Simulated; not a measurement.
# BaO3, a composed functional: a self-consistent calculation at fixed positions

Program: an electronic-structure code (development build), plane waves with its own PAW datasets. The cell is a crystal's, with a point defect. It was generated, and needn't be a real material.

## Input

Lengths are in Å, energies in eV and positions fractional. Keys for the starting density, mixing and convergence are left out.

```yaml
crystal:
  lattice:
    - [4.105417, 0.061574, -0.093483]
    - [0.061574, 4.299068, -0.029362]
    - [-0.093483, -0.029362, 4.296303]
  atoms:
    - { symbol: Ba, position: [0.503825, 0.501163, 0.585523] }
    - { symbol: O, position: [0.472553, 0.943226, 0.092199] }
    - { symbol: O, position: [0.011916, 0.513297, 0.983706] }
    - { symbol: O, position: [0.985982, 0.968266, 0.519135] }
kpoints:
  mp_grid: { grid: [5, 4, 4], shift: [0.5, 0.0, 0.0] }
magnetization:
  spin_polarized: false
scf:
  occupations: { method: gaussian, width: 0.214 }
  lower_state_search: "off"
hamiltonian:
  pseudopotentials: { kind: paw }
  xc: { exchange: { pbe: 0.46, rpbe: 0.54 }, correlation: pbe }
basis:
  ecutwfc: 420
```

## Result

- Free energy: -7652.8238 eV per cell, -1913.2059 eV per atom (its zero depends on the PAW datasets)
- Energy extrapolated to zero smearing: -7652.7213 eV per cell
- Valence electrons: 28
- k-points at the start of the run: 42
- Spin: not polarised

Electrons near each atom are the smooth valence density's integral over a sphere (radii in Å: Ba 1.40, O 0.95). The spheres may overlap, only waves up to 11 Å⁻¹ are summed, and the values aren't ionic charges.

| Atom | Electrons |
|---|---|
| Ba 1 | 7.34 |
| O 2 | 5.21 |
| O 3 | 5.26 |
| O 4 | 5.23 |

Long-wave Fourier components of the smooth valence density, as its integral over the cell times exp(-iG·r), in electrons:

| h k l | d, Å | Re | Im |
|---|---|---|---|
| 0 1 0 | 4.297 | -0.87 | 3.33 |
| 0 0 1 | 4.293 | -0.46 | 1.19 |
| 1 0 0 | 4.101 | -0.16 | -0.69 |
| 0 1 -1 | 3.057 | -2.86 | 4.78 |
| 1 0 -1 | 3.033 | -0.09 | -2.96 |
| 0 1 1 | 3.018 | -1.49 | -3.22 |
| 1 1 0 | 3.011 | -0.45 | -0.39 |
| 1 -1 0 | 2.925 | -0.94 | 0.23 |
| 1 0 1 | 2.902 | -1.16 | 0.23 |
| 1 1 -1 | 2.514 | -10.8 | -5.02 |
| 1 -1 -1 | 2.443 | -12.5 | -2.13 |
| 1 1 1 | 2.418 | -12.6 | 0.89 |
| 1 -1 1 | 2.392 | -11.3 | 3.97 |
| 0 2 0 | 2.149 | 9.77 | 2.67 |

This state isn't known to be the ground state.
